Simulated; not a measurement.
# SnTiCo, r2SCAN: a self-consistent calculation at fixed positions

Program: an electronic-structure code (development build), plane waves with its own PAW datasets. The cell is a known structure type with other elements put in, then strained and with its atoms displaced. It was generated, and needn't be a real material.

## Input

Lengths are in Å, energies in eV and positions fractional. Keys for the starting density, mixing and convergence are left out.

```yaml
crystal:
  lattice:
    - [-0.05874, 3.080391, 3.089501]
    - [2.996711, 0.012437, 3.018324]
    - [2.911208, 2.923711, 0.09794]
  atoms:
    - { symbol: Sn, position: [0.525609, 0.540933, 0.453588] }
    - { symbol: Ti, position: [0.984593, 0.992046, 0.986655] }
    - { symbol: Co, position: [0.289561, 0.216459, 0.258489] }
kpoints:
  mp_grid: { grid: [5, 5, 5], shift: [0.5, 0.0, 0.0] }
magnetization:
  spin_polarized: false
scf:
  occupations: { method: fermi_dirac, width: 0.0546 }
  lower_state_search: "off"
hamiltonian:
  pseudopotentials: { kind: paw }
  xc: r2scan
basis:
  ecutwfc: 500
```

## Result

- Free energy: -13674.9385 eV per cell, -4558.3128 eV per atom (its zero depends on the PAW datasets)
- Energy extrapolated to zero smearing: -13674.9195 eV per cell
- Valence electrons: 43
- k-points at the start of the run: 63
- Spin: not polarised

Electrons near each atom are the smooth valence density's integral over a sphere (radii in Å: Sn 1.40, Ti 1.40, Co 1.39). The spheres may overlap, only waves up to 11 Å⁻¹ are summed, and the values aren't ionic charges.

| Atom | Electrons |
|---|---|
| Sn 1 | 12.56 |
| Ti 2 | 10.87 |
| Co 3 | 17.09 |

Long-wave Fourier components of the smooth valence density, as its integral over the cell times exp(-iG·r), in electrons:

| h k l | d, Å | Re | Im |
|---|---|---|---|
| 1 0 0 | 3.567 | -4.48 | -11.0 |
| 1 1 1 | 3.475 | -0.01 | 16.5 |
| 0 1 0 | 3.457 | 2.04 | -10.5 |
| 0 0 1 | 3.327 | -1.46 | -15.2 |
| 1 1 0 | 3.001 | 1.94 | -1.78 |
| 1 0 1 | 2.990 | 3.11 | 6.15 |
| 0 1 1 | 2.981 | 2.77 | -0.73 |
| 2 1 1 | 2.181 | 20.3 | -3.34 |
| 1 -1 0 | 2.164 | 20.1 | -3.71 |
| 1 2 1 | 2.127 | 20.2 | 0.55 |
| 1 0 -1 | 2.103 | 19.8 | -4.30 |
| 1 1 2 | 2.061 | 19.9 | 1.04 |
| 0 1 -1 | 2.061 | 19.0 | -0.42 |
| 2 0 1 | 1.855 | 4.19 | 8.86 |

This state isn't known to be the ground state.
